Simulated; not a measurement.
# Ga2PtLi, PBE: a self-consistent calculation at fixed positions

Program: an electronic-structure code (development build), plane waves with its own PAW datasets. The cell is a known structure type with other elements put in, at an estimated volume, with no exact symmetry. It was generated, and needn't be a real material.

## Input

Lengths are in Å, energies in eV and positions fractional. Keys for the starting density, mixing and convergence are left out.

```yaml
crystal:
  lattice:
    - [0.00198111, 3.09568499, 3.09885437]
    - [3.09267378, 0.00713161, 3.09370388]
    - [3.09560492, 3.09346464, 0.00420146]
  atoms:
    - { symbol: Ga, position: [0.219699, 0.273539, 0.263988] }
    - { symbol: Ga, position: [0.73739, 0.735136, 0.771529] }
    - { symbol: Pt, position: [0.538907, 0.540264, 0.438827] }
    - { symbol: Li, position: [0.044358, 0.978662, 0.031631] }
kpoints:
  mp_grid: { grid: [5, 5, 5], shift: [0.0, 0.0, 0.0] }
magnetization:
  spin_polarized: false
scf:
  occupations: { method: methfessel_paxton, width: 0.2313 }
  lower_state_search: "off"
hamiltonian:
  pseudopotentials: { kind: paw }
  xc: pbe
basis:
  ecutwfc: 420
```

## Result

- Free energy: -20295.7552 eV per cell, -5073.9388 eV per atom (its zero depends on the PAW datasets)
- Energy extrapolated to zero smearing: -20295.7541 eV per cell
- Valence electrons: 47
- k-points at the start of the run: 63
- Spin: not polarised

Electrons near each atom are the smooth valence density's integral over a sphere (radii in Å: Ga 1.40, Pt 1.40, Li 1.40). The spheres may overlap, only waves up to 11 Å⁻¹ are summed, and the values aren't ionic charges.

| Atom | Electrons |
|---|---|
| Ga 1 | 12.22 |
| Ga 2 | 12.24 |
| Pt 3 | 17.16 |
| Li 4 | 3.05 |

Long-wave Fourier components of the smooth valence density, as its integral over the cell times exp(-iG·r), in electrons:

| h k l | d, Å | Re | Im |
|---|---|---|---|
| 1 1 1 | 3.576 | -9.72 | 0.71 |
| 1 0 0 | 3.573 | -9.11 | 2.63 |
| 0 0 1 | 3.570 | -9.12 | -5.21 |
| 0 1 0 | 3.565 | -12.4 | 3.50 |
| 1 1 0 | 3.094 | -6.62 | -7.61 |
| 0 1 1 | 3.093 | -5.20 | 3.90 |
| 1 0 1 | 3.091 | -5.64 | 0.23 |
| 2 1 1 | 2.190 | 22.8 | -1.53 |
| 1 1 2 | 2.188 | 23.0 | -0.54 |
| 1 0 -1 | 2.188 | 21.8 | -0.81 |
| 1 2 1 | 2.187 | 22.9 | -3.38 |
| 1 -1 0 | 2.185 | 23.1 | 1.78 |
| 0 1 -1 | 2.183 | 21.9 | -2.59 |
| 2 2 1 | 1.867 | -4.65 | 2.42 |

This state isn't known to be the ground state.
